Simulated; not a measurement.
# Ca6Sn2O2, RPBE: a self-consistent calculation at fixed positions

Program: an electronic-structure code (development build), plane waves with its own PAW datasets. The cell is a known structure type with other elements put in, at an estimated volume. It was generated, and needn't be a real material.

## Input

Lengths are in Å, energies in eV and positions fractional. Keys for the starting density, mixing and convergence are left out.

```yaml
crystal:
  lattice:
    - [-3.454883, 3.454883, 4.885927]
    - [3.454883, -3.454883, 4.885927]
    - [3.454883, 3.454883, -4.885927]
  atoms:
    - { symbol: Ca, position: [0.25, 0.22173, 0.97173] }
    - { symbol: Ca, position: [0.75, 0.77827, 0.02827] }
    - { symbol: Ca, position: [0.26402, 0.26402, 0.5] }
    - { symbol: Ca, position: [0.23598, 0.73598, 0.0] }
    - { symbol: Ca, position: [0.73598, 0.73598, 0.5] }
    - { symbol: Ca, position: [0.76402, 0.26402, 0.0] }
    - { symbol: Sn, position: [0.25, 0.74974, 0.49974] }
    - { symbol: Sn, position: [0.75, 0.25026, 0.50026] }
    - { symbol: O, position: [0.0, 0.0, 0.0] }
    - { symbol: O, position: [0.5, 0.5, 0.0] }
kpoints:
  mp_grid: { grid: [3, 3, 4], shift: [0.5, 0.5, 0.5] }
magnetization:
  spin_polarized: false
scf:
  occupations: { method: fermi_dirac }
  lower_state_search: "off"
hamiltonian:
  pseudopotentials: { kind: paw }
  xc: rpbe
basis:
  ecutwfc: 420
```

## Result

- Free energy: -24141.8306 eV per cell, -2414.1831 eV per atom (its zero depends on the PAW datasets)
- Energy extrapolated to zero smearing: -24141.8267 eV per cell
- Valence electrons: 100
- k-points at the start of the run: 18
- Spin: not polarised

Electrons near each atom are the smooth valence density's integral over a sphere (radii in Å: Ca 1.40, Sn 1.40, O 0.95). The spheres may overlap, only waves up to 11 Å⁻¹ are summed, and the values aren't ionic charges.

| Atom | Electrons |
|---|---|
| Ca 1 | 8.48 |
| Ca 2 | 8.48 |
| Ca 3 | 8.48 |
| Ca 4 | 8.48 |
| Ca 5 | 8.48 |
| Ca 6 | 8.48 |
| Sn 7 | 12.32 |
| Sn 8 | 12.32 |
| O 9 | 5.64 |
| O 10 | 5.64 |

Long-wave Fourier components of the smooth valence density, as the integral over the cell of the density times exp(-iG·r), in electrons:

| h k l | d, Å | Re | Im |
|---|---|---|---|
| 0 1 0 | 5.642 | -0.03 | 0.00 |
| 1 0 -1 | 5.642 | 0.03 | 0.00 |
| 0 0 1 | 4.886 | 3.37 | 0.00 |
| 1 -1 0 | 4.886 | 3.36 | 0.00 |
| 1 1 -1 | 4.886 | 3.12 | 0.00 |
| 1 -1 1 | 3.455 | 15.7 | 0.00 |
| 1 -1 -1 | 3.455 | 14.9 | 0.00 |
| 0 2 -1 | 3.455 | 15.9 | 0.00 |
| 1 1 0 | 3.455 | 15.9 | 0.00 |
| 1 1 -2 | 3.455 | 15.9 | 0.00 |
| 2 0 -1 | 3.455 | 15.9 | 0.00 |
| 0 1 1 | 2.946 | 3.90 | 0.00 |
| 0 1 -2 | 2.946 | -3.87 | 0.00 |
| 1 0 1 | 2.946 | 3.87 | 0.00 |

This state isn't known to be the ground state.
